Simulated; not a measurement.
# Y2Cl2Mo2N8, r2SCAN: a self-consistent calculation at fixed positions

Program: an electronic-structure code (development build), plane waves with its own PAW datasets. The cell is a known structure type with other elements put in, at an estimated volume. It was generated, and needn't be a real material.

## Input

Lengths are in Å, energies in eV and positions fractional. Keys for the starting density, mixing and convergence are left out.

```yaml
crystal:
  lattice:
    - [5.176642, 3.661018, 0.0]
    - [5.176642, -3.661018, 0.0]
    - [2.039425, 0.0, -6.616908]
  atoms:
    - { symbol: "Y", position: [0.22105, 0.22105, 0.88962] }
    - { symbol: "Y", position: [0.77895, 0.77895, 0.11038] }
    - { symbol: Cl, position: [0.00979, 0.00979, 0.23778] }
    - { symbol: Cl, position: [0.99021, 0.99021, 0.76222] }
    - { symbol: Mo, position: [0.36315, 0.36315, 0.2692] }
    - { symbol: Mo, position: [0.63685, 0.63685, 0.7308] }
    - { symbol: "N", position: [0.2958, 0.2958, 0.5338] }
    - { symbol: "N", position: [0.7042, 0.7042, 0.4662] }
    - { symbol: "N", position: [0.4583, 0.4583, 0.797] }
    - { symbol: "N", position: [0.5417, 0.5417, 0.203] }
    - { symbol: "N", position: [0.50958, 0.88778, 0.8468] }
    - { symbol: "N", position: [0.11222, 0.49042, 0.1532] }
    - { symbol: "N", position: [0.49042, 0.11222, 0.1532] }
    - { symbol: "N", position: [0.88778, 0.50958, 0.8468] }
kpoints:
  mp_grid: { grid: [3, 3, 3], shift: [0.5, 0.5, 0.5] }
magnetization:
  spin_polarized: false
scf:
  occupations: { method: fermi_dirac }
  lower_state_search: "off"
hamiltonian:
  pseudopotentials: { kind: paw }
  xc: r2scan
basis:
  ecutwfc: 500
```

## Result

- Free energy: -22899.0110 eV per cell, -1635.6436 eV per atom (its zero depends on the PAW datasets)
- Energy extrapolated to zero smearing: -22898.8120 eV per cell
- Valence electrons: 104
- k-points at the start of the run: 10
- Spin: not polarised

Electrons near each atom are the smooth valence density's integral over a sphere (radii in Å: Y 1.40, Cl 1.28, Mo 1.40, N 1.02). The spheres may overlap, only waves up to 11 Å⁻¹ are summed, and the values aren't ionic charges.

| Atom | Electrons |
|---|---|
| Y 1 | 8.92 |
| Y 2 | 8.92 |
| Cl 3 | 6.20 |
| Cl 4 | 6.20 |
| Mo 5 | 14.44 |
| Mo 6 | 14.44 |
| N 7 | 4.81 |
| N 8 | 4.81 |
| N 9 | 4.80 |
| N 10 | 4.80 |
| N 11 | 4.82 |
| N 12 | 4.82 |
| N 13 | 4.82 |
| N 14 | 4.82 |

Long-wave Fourier components of the smooth valence density, as its integral over the cell times exp(-iG·r), in electrons:

| h k l | d, Å | Re | Im |
|---|---|---|---|
| 0 0 1 | 6.617 | 16.1 | 0.00 |
| 0 1 0 | 5.886 | -13.6 | 0.00 |
| 1 0 0 | 5.886 | -13.6 | 0.00 |
| 1 1 0 | 4.947 | -20.7 | 0.00 |
| 0 1 1 | 4.839 | -4.57 | 0.00 |
| 1 0 1 | 4.839 | -4.57 | 0.00 |
| 1 1 1 | 4.678 | 17.6 | 0.00 |
| 0 1 -1 | 4.059 | 10.5 | 0.00 |
| 1 0 -1 | 4.059 | 10.5 | 0.00 |
| 1 -1 0 | 3.661 | 43.7 | 0.00 |
| 1 1 -1 | 3.499 | -28.5 | 0.00 |
| 0 0 2 | 3.308 | -26.3 | 0.00 |
| 1 1 2 | 3.224 | -6.10 | 0.00 |
| 1 -1 1 | 3.203 | -3.46 | 0.00 |

This state isn't known to be the ground state.
